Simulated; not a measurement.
# Fe2O2Br2, a composed functional: a self-consistent calculation at fixed positions

Program: an electronic-structure code (development build), plane waves with its own PAW datasets. The cell is a known structure type with other elements put in, at an estimated volume. It was generated, and needn't be a real material.

## Input

Lengths are in Å, energies in eV and positions fractional. Keys for the starting density, mixing and convergence are left out.

```yaml
crystal:
  lattice:
    - [3.794603, 0.0, 0.0]
    - [0.0, 3.174775, 0.0]
    - [0.0, 0.0, 8.21198]
  atoms:
    - { symbol: Fe, position: [0.25, 0.25, 0.102], spin: 4.0 }
    - { symbol: Fe, position: [0.75, 0.75, 0.898], spin: 4.0 }
    - { symbol: O, position: [0.25, 0.75, 0.965], spin: 0.0 }
    - { symbol: O, position: [0.75, 0.25, 0.035], spin: 0.0 }
    - { symbol: Br, position: [0.25, 0.75, 0.32], spin: 0.0 }
    - { symbol: Br, position: [0.75, 0.25, 0.68], spin: 0.0 }
kpoints:
  mp_grid: { grid: [5, 6, 3], shift: [0, 0, 0] }
magnetization:
  spin_polarized: true
scf:
  occupations: { method: cold, width: 0.2389 }
hamiltonian:
  pseudopotentials: { kind: paw }
  xc: { exchange: pbe, correlation: pbe, exx: { coeff: 0.314 } }
basis:
  ecutwfc: 420
```

## Result

- Free energy: -15665.8585 eV per cell, -2610.9764 eV per atom (its zero depends on the PAW datasets)
- Energy extrapolated to zero smearing: -15665.8585 eV per cell
- Valence electrons: 58
- k-points at the start of the run: 24
- Spin: collinear
- Total spin moment of the cell: about 10.0 μB

Electrons near each atom are the smooth valence density's integral over a sphere (radii in Å: Fe 1.40, O 0.95, Br 1.40). The spheres may overlap, only waves up to 11 Å⁻¹ are summed, and the values aren't ionic charges. The spin moments are the program's own, from other spheres that don't overlap.

| Atom | Electrons | Spin moment, μB |
|---|---|---|
| Fe 1 | 15.99 | 3.96 |
| Fe 2 | 15.99 | 3.96 |
| O 3 | 5.89 | 0.41 |
| O 4 | 5.89 | 0.41 |
| Br 5 | 6.25 | 0.19 |
| Br 6 | 6.25 | 0.19 |

Long-wave Fourier components of the smooth valence density, as its integral over the cell times exp(-iG·r), in electrons:

| h k l | d, Å | Re | Im |
|---|---|---|---|
| 0 0 1 | 8.212 | 30.0 | 0.00 |
| 0 0 2 | 4.106 | 11.0 | 0.00 |
| 1 0 1 | 3.445 | -18.6 | 0.00 |
| 1 0 -1 | 3.445 | 18.6 | 0.00 |
| 0 1 1 | 2.961 | -10.0 | 0.00 |
| 0 1 -1 | 2.961 | 10.0 | 0.00 |
| 1 0 2 | 2.787 | -13.1 | 0.00 |
| 1 0 -2 | 2.787 | 13.1 | 0.00 |
| 0 0 3 | 2.737 | 4.01 | 0.00 |
| 0 1 2 | 2.512 | -25.5 | 0.00 |
| 0 1 -2 | 2.512 | 25.5 | 0.00 |
| 1 1 0 | 2.435 | -8.33 | 0.00 |
| 1 -1 0 | 2.435 | 8.33 | 0.00 |
| 1 1 1 | 2.334 | -9.22 | 0.00 |

This state isn't known to be the ground state.
